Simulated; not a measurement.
# Gd2F12Nb2, a composed functional: a self-consistent calculation at fixed positions

Program: an electronic-structure code (development build), plane waves with its own PAW datasets. The cell is a known structure type with other elements put in, then strained and with its atoms displaced. It was generated, and needn't be a real material.

## Input

Lengths are in Å, energies in eV and positions fractional. Keys for the starting density, mixing and convergence are left out.

```yaml
crystal:
  lattice:
    - [4.960206, 0.08416, -0.104895]
    - [0.08416, 5.131348, -0.052379]
    - [-0.180395, -0.090079, 8.126769]
  atoms:
    - { symbol: Gd, position: [0.995959, 0.004574, 0.00421] }
    - { symbol: Gd, position: [0.003912, 0.997753, 0.502262] }
    - { symbol: F, position: [0.183962, 0.198437, 0.249362] }
    - { symbol: F, position: [0.806232, 0.196588, 0.753039] }
    - { symbol: F, position: [0.802416, 0.80671, 0.251767] }
    - { symbol: F, position: [0.192954, 0.797057, 0.749899] }
    - { symbol: F, position: [0.799208, 0.796647, 0.749342] }
    - { symbol: F, position: [0.191113, 0.803973, 0.251154] }
    - { symbol: F, position: [0.200165, 0.190601, 0.750652] }
    - { symbol: F, position: [0.801182, 0.191674, 0.251134] }
    - { symbol: F, position: [0.991381, 0.505541, 0.496716] }
    - { symbol: F, position: [0.49704, 0.99819, 0.99752] }
    - { symbol: F, position: [0.505479, 0.497283, 0.998946] }
    - { symbol: F, position: [0.503837, 0.497598, 0.497096] }
    - { symbol: Nb, position: [0.502124, 0.502978, 0.249792] }
    - { symbol: Nb, position: [0.503351, 0.509447, 0.750919] }
kpoints:
  mp_grid: { grid: [4, 4, 3], shift: [0.0, 0.5, 0.0] }
magnetization:
  spin_polarized: false
scf:
  occupations: { method: fermi_dirac }
  lower_state_search: "off"
hamiltonian:
  pseudopotentials: { kind: paw }
  xc:
    exchange: { pbe: { weight: 1.0, kappa: 0.914, mu: 0.2104 } }
    correlation: pbesol
basis:
  ecutwfc: 420
```

## Result

- Free energy: -37492.6962 eV per cell, -2343.2935 eV per atom (its zero depends on the PAW datasets)
- Energy extrapolated to zero smearing: -37491.8156 eV per cell
- Valence electrons: 146
- k-points at the start of the run: 24
- Spin: not polarised

Electrons near each atom are the smooth valence density's integral over a sphere (radii in Å: Gd 1.40, F 0.96, Nb 1.40). The spheres may overlap, only waves up to 11 Å⁻¹ are summed, and the values aren't ionic charges.

| Atom | Electrons |
|---|---|
| Gd 1 | 15.73 |
| Gd 2 | 15.72 |
| F 3 | 6.74 |
| F 4 | 6.75 |
| F 5 | 6.74 |
| F 6 | 6.75 |
| F 7 | 6.74 |
| F 8 | 6.75 |
| F 9 | 6.73 |
| F 10 | 6.76 |
| F 11 | 6.69 |
| F 12 | 6.70 |
| F 13 | 6.76 |
| F 14 | 6.76 |
| Nb 15 | 11.22 |
| Nb 16 | 11.25 |

Long-wave Fourier components of the smooth valence density, as its integral over the cell times exp(-iG·r), in electrons:

| h k l | d, Å | Re | Im |
|---|---|---|---|
| 0 0 1 | 8.120 | 0.05 | -0.32 |
| 0 1 0 | 5.128 | 13.2 | 0.85 |
| 1 0 0 | 4.955 | 13.6 | 1.25 |
| 0 1 -1 | 4.376 | 13.6 | -0.62 |
| 1 0 -1 | 4.312 | -13.3 | 1.16 |
| 0 1 1 | 4.297 | 12.4 | -1.36 |
| 1 0 1 | 4.151 | -12.8 | -0.66 |
| 0 0 2 | 4.060 | -16.3 | 0.28 |
| 1 1 0 | 3.623 | 44.9 | -1.46 |
| 1 -1 0 | 3.506 | 44.1 | -0.27 |
| 1 1 -1 | 3.366 | -0.60 | 0.55 |
| 1 1 1 | 3.254 | 0.79 | -0.80 |
| 1 -1 -1 | 3.239 | -0.67 | 1.88 |
| 0 1 -2 | 3.215 | 10.2 | 0.34 |

This state isn't known to be the ground state.
